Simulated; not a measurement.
# Al4I2La4, PBE: a self-consistent calculation at fixed positions

Program: an electronic-structure code (development build), plane waves with its own PAW datasets. The cell is strained, with displaced atoms. It was generated, and needn't be a real material.

## Input

Lengths are in Å, energies in eV and positions fractional. Keys for the starting density, mixing and convergence are left out.

```yaml
crystal:
  lattice:
    - [4.453551, -0.010981, -0.005316]
    - [-2.236285, 3.831854, -0.019527]
    - [-0.021406, -0.103156, 17.962488]
  atoms:
    - { symbol: Al, position: [0.662771, 0.3484, 0.006411] }
    - { symbol: Al, position: [0.312056, 0.651203, 0.508332] }
    - { symbol: Al, position: [0.679767, 0.352183, 0.48818] }
    - { symbol: Al, position: [0.36509, 0.670374, 0.995123] }
    - { symbol: I, position: [0.33777, 0.659922, 0.25997] }
    - { symbol: I, position: [0.639085, 0.313994, 0.744256] }
    - { symbol: La, position: [0.034195, 0.015477, 0.127811] }
    - { symbol: La, position: [0.984817, 0.97927, 0.62518] }
    - { symbol: La, position: [0.994236, 0.9873, 0.381142] }
    - { symbol: La, position: [0.99656, 0.00186, 0.879498] }
kpoints:
  mp_grid: { grid: [5, 5, 1], shift: [0.0, 0.0, 0.5] }
magnetization:
  spin_polarized: false
scf:
  occupations: { method: fermi_dirac }
  lower_state_search: "off"
hamiltonian:
  pseudopotentials: { kind: paw }
  xc: pbe
basis:
  ecutwfc: 420
```

## Result

- Free energy: -42183.7602 eV per cell, -4218.3760 eV per atom (its zero depends on the PAW datasets)
- Energy extrapolated to zero smearing: -42183.6542 eV per cell
- Valence electrons: 90
- k-points at the start of the run: 13
- Spin: not polarised

Electrons near each atom are the smooth valence density's integral over a sphere (radii in Å: Al 1.40, I 1.40, La 1.40). The spheres may overlap, only waves up to 11 Å⁻¹ are summed, and the values aren't ionic charges.

| Atom | Electrons |
|---|---|
| Al 1 | 2.16 |
| Al 2 | 2.15 |
| Al 3 | 2.17 |
| Al 4 | 2.16 |
| I 5 | 15.14 |
| I 6 | 15.14 |
| La 7 | 8.16 |
| La 8 | 8.18 |
| La 9 | 8.21 |
| La 10 | 8.17 |

Long-wave Fourier components of the smooth valence density, as the integral over the cell of the density times exp(-iG·r), in electrons:

| h k l | d, Å | Re | Im |
|---|---|---|---|
| 0 0 1 | 17.962 | -1.84 | -0.11 |
| 0 0 2 | 8.981 | -20.2 | 0.86 |
| 0 0 3 | 5.987 | 3.93 | -0.24 |
| 0 0 4 | 4.490 | 4.97 | 1.02 |
| 1 -1 0 | 3.857 | 9.72 | -0.84 |
| 1 0 0 | 3.841 | 5.93 | -1.28 |
| 0 1 0 | 3.826 | 8.51 | -0.26 |
| 1 -1 1 | 3.774 | 21.2 | -0.41 |
| 1 -1 -1 | 3.769 | -19.8 | -0.05 |
| 1 0 -1 | 3.762 | 20.2 | 0.57 |
| 0 1 -1 | 3.751 | -19.6 | -3.16 |
| 1 0 1 | 3.750 | -20.1 | -2.16 |
| 0 1 1 | 3.733 | 20.8 | 0.29 |
| 0 0 5 | 3.592 | -5.18 | 0.31 |

This state isn't known to be the ground state.
